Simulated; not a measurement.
# AsGe, PBE: a self-consistent calculation at fixed positions

Program: an electronic-structure code (development build), plane waves with its own PAW datasets. The cell is a slab in vacuum. It was generated, and needn't be a real material.

## Input

Lengths are in Å, energies in eV and positions fractional. Keys for the starting density, mixing and convergence are left out.

```yaml
crystal:
  lattice:
    - [3.701819, 0.0, 0.0]
    - [0.039324, 3.697055, 0.0]
    - [0.0, 0.0, 15.336934]
  atoms:
    - { symbol: As, position: [0.234092, 0.761824, 0.088615] }
    - { symbol: Ge, position: [0.71951, 0.217416, 0.128222] }
kpoints:
  mp_grid: { grid: [5, 5, 1], shift: [0.5, 0.0, 0.0] }
magnetization:
  spin_polarized: false
scf:
  occupations: { method: fermi_dirac }
  lower_state_search: "off"
hamiltonian:
  pseudopotentials: { kind: paw }
  xc: pbe
basis:
  ecutwfc: 420
```

## Result

- Free energy: -9150.0243 eV per cell, -4575.0122 eV per atom (its zero depends on the PAW datasets)
- Energy extrapolated to zero smearing: -9150.0014 eV per cell
- Valence electrons: 29
- k-points at the start of the run: 13
- Spin: not polarised

Electrons near each atom are the smooth valence density's integral over a sphere (radii in Å: As 1.40, Ge 1.40). The spheres may overlap, only waves up to 11 Å⁻¹ are summed, and the values aren't ionic charges.

| Atom | Electrons |
|---|---|
| As 1 | 13.90 |
| Ge 2 | 12.67 |

Long-wave Fourier components of the smooth valence density, as its integral over the cell times exp(-iG·r), in electrons:

| h k l | d, Å | Re | Im |
|---|---|---|---|
| 0 0 1 | 15.337 | 22.0 | -17.7 |
| 0 0 2 | 7.668 | 5.63 | -25.5 |
| 0 0 3 | 5.112 | -10.2 | -20.6 |
| 0 0 4 | 3.834 | -17.8 | -8.17 |
| 1 0 0 | 3.702 | -0.90 | -0.86 |
| 0 1 0 | 3.697 | 3.02 | 0.91 |
| 1 0 1 | 3.598 | 1.09 | -1.44 |
| 1 0 -1 | 3.598 | -1.98 | -3.14 |
| 0 1 1 | 3.594 | 0.70 | 0.35 |
| 0 1 -1 | 3.594 | 3.71 | 4.31 |
| 1 0 2 | 3.334 | 0.92 | -4.10 |
| 1 0 -2 | 3.334 | 0.16 | -6.05 |
| 0 1 2 | 3.330 | -0.04 | 2.30 |
| 0 1 -2 | 3.330 | 0.62 | 7.87 |

This state isn't known to be the ground state.
